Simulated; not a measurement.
# Sm2In4Rh2, PBE +U: a self-consistent calculation at fixed positions

Program: an electronic-structure code (development build), plane waves with its own PAW datasets. The cell matches entry 7222785 of the Crystallography Open Database, at 0.994 times its volume per atom.

## Input

Lengths are in Å, energies in eV and positions fractional. Keys for the starting density, mixing and convergence are left out.

```yaml
crystal:
  lattice:
    - [2.18592488, 5.03595977, 0.0]
    - [2.18592488, -5.03595977, 0.0]
    - [0.0, 0.0, -7.8665354]
  atoms:
    - { symbol: Sm, position: [0.06674, 0.93326, 0.75], spin: 5.0 }
    - { symbol: Sm, position: [0.93326, 0.06674, 0.25], spin: 5.0 }
    - { symbol: In, position: [0.35494, 0.64506, 0.94915] }
    - { symbol: In, position: [0.64506, 0.35494, 0.44915] }
    - { symbol: In, position: [0.64506, 0.35494, 0.05085] }
    - { symbol: In, position: [0.35494, 0.64506, 0.55085] }
    - { symbol: Rh, position: [0.7854, 0.2146, 0.75], spin: 1.0 }
    - { symbol: Rh, position: [0.2146, 0.7854, 0.25], spin: 1.0 }
kpoints:
  mp_grid: { grid: [5, 5, 3], shift: [0.0, 0.0, 0.0] }
magnetization:
  spin_polarized: true
scf:
  occupations: { method: fermi_dirac, width: 0.0312 }
hamiltonian:
  pseudopotentials: { kind: paw }
  xc: pbe
  hubbard:
    projectors: atomic
    sites:
      - { species: Rh, l: d, u_eff: 4.0 }
      - { species: Sm, l: f, u_eff: 5.24 }
basis:
  ecutwfc: 420
```

## Result

- Free energy: -51686.1523 eV per cell, -6460.7690 eV per atom (its zero depends on the PAW datasets)
- Energy extrapolated to zero smearing: -51686.1450 eV per cell
- Valence electrons: 118
- k-points at the start of the run: 38 (the crystal's symmetry wasn't imposed)
- Spin: collinear
- Total spin moment of the cell: about 12.0 μB

Electrons near each atom are the smooth valence density's integral over a sphere (radii in Å: Sm 1.40, In 1.40, Rh 1.40). The spheres may overlap, only waves up to 11 Å⁻¹ are summed, and the values aren't ionic charges. The spin moments are the program's own, from other spheres that don't overlap.

| Atom | Electrons | Spin moment, μB |
|---|---|---|
| Sm 1 | 13.90 | 5.78 |
| Sm 2 | 13.90 | 5.78 |
| In 3 | 11.59 | 0.00 |
| In 4 | 11.59 | 0.00 |
| In 5 | 11.59 | 0.00 |
| In 6 | 11.59 | 0.00 |
| Rh 7 | 16.48 | -0.05 |
| Rh 8 | 16.48 | -0.05 |

Long-wave Fourier components of the smooth valence density, as its integral over the cell times exp(-iG·r), in electrons:

| h k l | d, Å | Re | Im |
|---|---|---|---|
| 1 -1 0 | 5.036 | -19.8 | 0.00 |
| 1 -1 1 | 4.241 | -6.33 | 0.00 |
| 1 -1 -1 | 4.241 | 6.33 | 0.00 |
| 0 1 0 | 4.010 | 3.10 | 0.00 |
| 1 0 0 | 4.010 | 3.10 | 0.00 |
| 0 0 2 | 3.933 | -18.3 | 0.00 |
| 0 1 1 | 3.573 | 7.11 | 0.00 |
| 0 1 -1 | 3.573 | -7.11 | 0.00 |
| 1 0 1 | 3.573 | -7.11 | 0.00 |
| 1 0 -1 | 3.573 | 7.11 | 0.00 |
| 1 -1 2 | 3.100 | 1.76 | 0.00 |
| 1 -1 -2 | 3.100 | 1.76 | 0.00 |
| 0 1 2 | 2.808 | -33.7 | 0.00 |
| 0 1 -2 | 2.808 | -33.7 | 0.00 |

This state isn't known to be the ground state. An open f shell has many self-consistent states, and a run often ends in a higher one.
